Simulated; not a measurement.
# Nb4Ru12, a composed functional: a self-consistent calculation at fixed positions

Program: an electronic-structure code (development build), plane waves with its own PAW datasets. The cell is a slab in vacuum. It was generated, and needn't be a real material.

## Input

Lengths are in Å, energies in eV and positions fractional. Keys for the starting density, mixing and convergence are left out.

```yaml
crystal:
  lattice:
    - [5.350687, 0.0, 0.0]
    - [-0.035145, -4.808907, 0.0]
    - [0.0, 0.0, 18.377968]
  atoms:
    - { symbol: Nb, position: [0.006812, 0.65151, 0.058583] }
    - { symbol: Nb, position: [0.99385, 0.648528, 0.301274] }
    - { symbol: Nb, position: [0.480472, 0.321912, 0.177497] }
    - { symbol: Nb, position: [0.507168, 0.31153, 0.423281] }
    - { symbol: Ru, position: [0.98062, 0.334021, 0.182457] }
    - { symbol: Ru, position: [0.964682, 0.297686, 0.417831] }
    - { symbol: Ru, position: [0.494323, 0.673475, 0.062037] }
    - { symbol: Ru, position: [0.491702, 0.642039, 0.300508] }
    - { symbol: Ru, position: [0.258738, 0.178387, 0.061314] }
    - { symbol: Ru, position: [0.25363, 0.148957, 0.303212] }
    - { symbol: Ru, position: [0.750182, 0.160954, 0.059844] }
    - { symbol: Ru, position: [0.750358, 0.158929, 0.29618] }
    - { symbol: Ru, position: [0.736714, 0.82213, 0.18165] }
    - { symbol: Ru, position: [0.733652, 0.803543, 0.421158] }
    - { symbol: Ru, position: [0.264182, 0.837541, 0.180797] }
    - { symbol: Ru, position: [0.244477, 0.801457, 0.418894] }
kpoints:
  mp_grid: { grid: [4, 4, 1], shift: [0.0, 0.5, 0.0] }
magnetization:
  spin_polarized: false
scf:
  occupations: { method: gaussian, width: 0.0162 }
  lower_state_search: "off"
hamiltonian:
  pseudopotentials: { kind: paw }
  xc: { exchange: r2scan, correlation: pbesol }
basis:
  ecutwfc: 500
```

## Result

- Free energy: -89055.1706 eV per cell, -5565.9482 eV per atom (its zero depends on the PAW datasets)
- Energy extrapolated to zero smearing: -89055.1691 eV per cell
- Valence electrons: 244
- k-points at the start of the run: 8
- Spin: not polarised

Electrons near each atom are the smooth valence density's integral over a sphere (radii in Å: Nb 1.40, Ru 1.40). The spheres may overlap, only waves up to 11 Å⁻¹ are summed, and the values aren't ionic charges.

| Atom | Electrons |
|---|---|
| Nb 1 | 11.39 |
| Nb 2 | 11.65 |
| Nb 3 | 11.74 |
| Nb 4 | 11.49 |
| Ru 5 | 15.45 |
| Ru 6 | 15.31 |
| Ru 7 | 15.29 |
| Ru 8 | 15.48 |
| Ru 9 | 15.30 |
| Ru 10 | 15.44 |
| Ru 11 | 15.21 |
| Ru 12 | 15.50 |
| Ru 13 | 15.47 |
| Ru 14 | 15.27 |
| Ru 15 | 15.49 |
| Ru 16 | 15.23 |

Long-wave Fourier components of the smooth valence density, as its integral over the cell times exp(-iG·r), in electrons:

| h k l | d, Å | Re | Im |
|---|---|---|---|
| 0 0 1 | 18.378 | 9.78 | -163 |
| 0 0 2 | 9.189 | -11.0 | -1.18 |
| 0 0 3 | 6.126 | 10.5 | -56.2 |
| 1 0 0 | 5.351 | -4.59 | 2.56 |
| 1 0 1 | 5.137 | -2.82 | -0.37 |
| 1 0 -1 | 5.137 | -5.43 | -5.85 |
| 0 1 0 | 4.809 | 4.08 | -0.81 |
| 0 1 1 | 4.652 | 0.11 | -6.81 |
| 0 1 -1 | 4.652 | 0.96 | -0.95 |
| 1 0 2 | 4.624 | -2.40 | 3.46 |
| 1 0 -2 | 4.624 | 1.73 | -2.07 |
| 0 0 4 | 4.595 | -12.0 | -2.95 |
| 0 1 2 | 4.261 | -1.80 | -0.45 |
| 0 1 -2 | 4.261 | 0.47 | 0.95 |

This state isn't known to be the ground state.
